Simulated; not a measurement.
# KCeS2, r2SCAN with spin-orbit coupling: a self-consistent calculation at fixed positions

Program: an electronic-structure code (development build), plane waves with its own PAW datasets. The cell is a known structure type with other elements put in, then strained and with its atoms displaced. It was generated, and needn't be a real material.

## Input

Lengths are in Å, energies in eV and positions fractional. Keys for the starting density, mixing and convergence are left out.

```yaml
crystal:
  lattice:
    - [1.989056, 3.696926, -0.031804]
    - [-2.126961, 3.776546, -0.003121]
    - [-0.00655, -2.528078, 7.6016]
  atoms:
    - { symbol: K, position: [0.997027, 0.987776, 0.028672] }
    - { symbol: Ce, position: [0.529592, 0.451261, 0.471027], spin: 1, spin_axis: [0.24619, -0.0174, -0.96906] }
    - { symbol: S, position: [0.224439, 0.234614, 0.655113] }
    - { symbol: S, position: [0.738691, 0.748495, 0.301018] }
kpoints:
  mp_grid: { grid: [5, 5, 3], shift: [0.5, 0.0, 0.5] }
magnetization:
  noncollinear: true
  spin_orbit: true
scf:
  occupations: { method: gaussian, width: 0.0146 }
hamiltonian:
  pseudopotentials: { kind: paw_fr }
  xc: r2scan
basis:
  ecutwfc: 500
```

## Result

- Free energy: -9936.0027 eV per cell, -2484.0007 eV per atom (its zero depends on the PAW datasets)
- Energy extrapolated to zero smearing: -9936.0027 eV per cell
- Valence electrons: 33
- k-points at the start of the run: 75
- Spin: spinor wavefunctions
- Total spin moment of the cell: about (0.2, 0.0, -1.0) μB

Electrons near each atom are the smooth valence density's integral over a sphere (radii in Å: K 1.40, Ce 1.40, S 1.32). The spheres may overlap, only waves up to 11 Å⁻¹ are summed, and the values aren't ionic charges. The spin moments are the program's own, under a smooth weight round each atom that overlaps its neighbours', so an atom can show some of a neighbour's spin and they needn't add up to the total.

| Atom | Electrons | Spin moment (x, y, z), μB |
|---|---|---|
| K 1 | 7.83 | 0.00, 0.00, 0.00 |
| Ce 2 | 9.39 | 0.22, -0.02, -0.87 |
| S 3 | 5.41 | 0.00, 0.00, 0.01 |
| S 4 | 5.49 | 0.00, 0.00, 0.01 |

Long-wave Fourier components of the smooth valence density, as its integral over the cell times exp(-iG·r), in electrons:

| h k l | d, Å | Re | Im |
|---|---|---|---|
| 0 0 1 | 7.589 | -6.87 | -3.86 |
| 0 0 2 | 3.795 | 7.10 | -1.11 |
| 1 1 -1 | 3.691 | 2.26 | 2.07 |
| 0 1 0 | 3.620 | 0.43 | -1.34 |
| 1 1 0 | 3.538 | 4.70 | 0.07 |
| 1 0 0 | 3.496 | 0.41 | 1.25 |
| 0 1 -1 | 3.478 | 4.99 | 2.71 |
| 1 0 -1 | 3.403 | 4.65 | -0.79 |
| 1 1 -2 | 3.137 | 13.5 | 0.68 |
| 0 1 1 | 3.091 | 14.4 | 2.73 |
| 1 0 1 | 2.988 | 14.1 | 0.41 |
| 1 1 1 | 2.874 | 3.18 | -0.88 |
| 0 1 -2 | 2.843 | 3.75 | 1.41 |
| 1 0 -2 | 2.821 | 4.48 | 3.39 |

This state isn't known to be the ground state. An open f shell has many self-consistent states, and a run often ends in a higher one.
